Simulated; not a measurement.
# Li3LaBi2, a composed functional: a self-consistent calculation at fixed positions

Program: an electronic-structure code (development build), plane waves with its own PAW datasets. The cell matches entry 2020120 of the Crystallography Open Database, at 1.003 times its volume per atom.

## Input

Lengths are in Å, energies in eV and positions fractional. Keys for the starting density, mixing and convergence are left out.

```yaml
crystal:
  lattice:
    - [4.70621311, 0.0, 0.0]
    - [-2.35310656, 4.07570469, 0.0]
    - [0.0, 0.0, 7.55146482]
  atoms:
    - { symbol: Li, position: [0.3333, 0.6667, 0.646] }
    - { symbol: Li, position: [0.6667, 0.3333, 0.354] }
    - { symbol: Li, position: [0.0, 0.0, 0.5] }
    - { symbol: La, position: [0.0, 0.0, 0.0] }
    - { symbol: Bi, position: [0.3333, 0.6667, 0.25575] }
    - { symbol: Bi, position: [0.6667, 0.3333, 0.74425] }
kpoints:
  mp_grid: { grid: [5, 5, 3], shift: [0.0, 0.0, 0.5] }
magnetization:
  spin_polarized: false
scf:
  occupations: { method: fermi_dirac }
  lower_state_search: "off"
hamiltonian:
  pseudopotentials: { kind: paw }
  xc: { exchange: { rpbe: 0.32, slater: 0.68 }, correlation: vwn5 }
basis:
  ecutwfc: 420
```

## Result

- Free energy: -31217.2692 eV per cell, -5202.8782 eV per atom (its zero depends on the PAW datasets)
- Energy extrapolated to zero smearing: -31217.2634 eV per cell
- Valence electrons: 50
- k-points at the start of the run: 24
- Spin: not polarised

Electrons near each atom are the smooth valence density's integral over a sphere (radii in Å: Li 1.40, La 1.40, Bi 1.40). The spheres may overlap, only waves up to 11 Å⁻¹ are summed, and the values aren't ionic charges.

| Atom | Electrons |
|---|---|
| Li 1 | 2.73 |
| Li 2 | 2.73 |
| Li 3 | 2.48 |
| La 4 | 8.18 |
| Bi 5 | 13.07 |
| Bi 6 | 13.07 |

Long-wave Fourier components of the smooth valence density, as its integral over the cell times exp(-iG·r), in electrons:

| h k l | d, Å | Re | Im |
|---|---|---|---|
| 0 0 1 | 7.551 | 2.19 | 0.00 |
| 0 1 0 | 4.076 | -4.48 | 0.00 |
| 1 0 0 | 4.076 | -4.48 | 0.00 |
| 1 -1 0 | 4.076 | -4.49 | 0.00 |
| 0 0 2 | 3.776 | -13.2 | 0.00 |
| 0 1 1 | 3.587 | 18.4 | 0.00 |
| 0 1 -1 | 3.587 | -8.83 | 0.00 |
| 1 0 1 | 3.587 | -8.83 | 0.00 |
| 1 0 -1 | 3.587 | 18.4 | 0.00 |
| 1 -1 1 | 3.587 | 18.4 | 0.00 |
| 1 -1 -1 | 3.587 | -8.82 | 0.00 |
| 0 1 2 | 2.770 | 14.9 | 0.00 |
| 0 1 -2 | 2.770 | 10.7 | 0.00 |
| 1 0 2 | 2.770 | 10.7 | 0.00 |

This state isn't known to be the ground state.
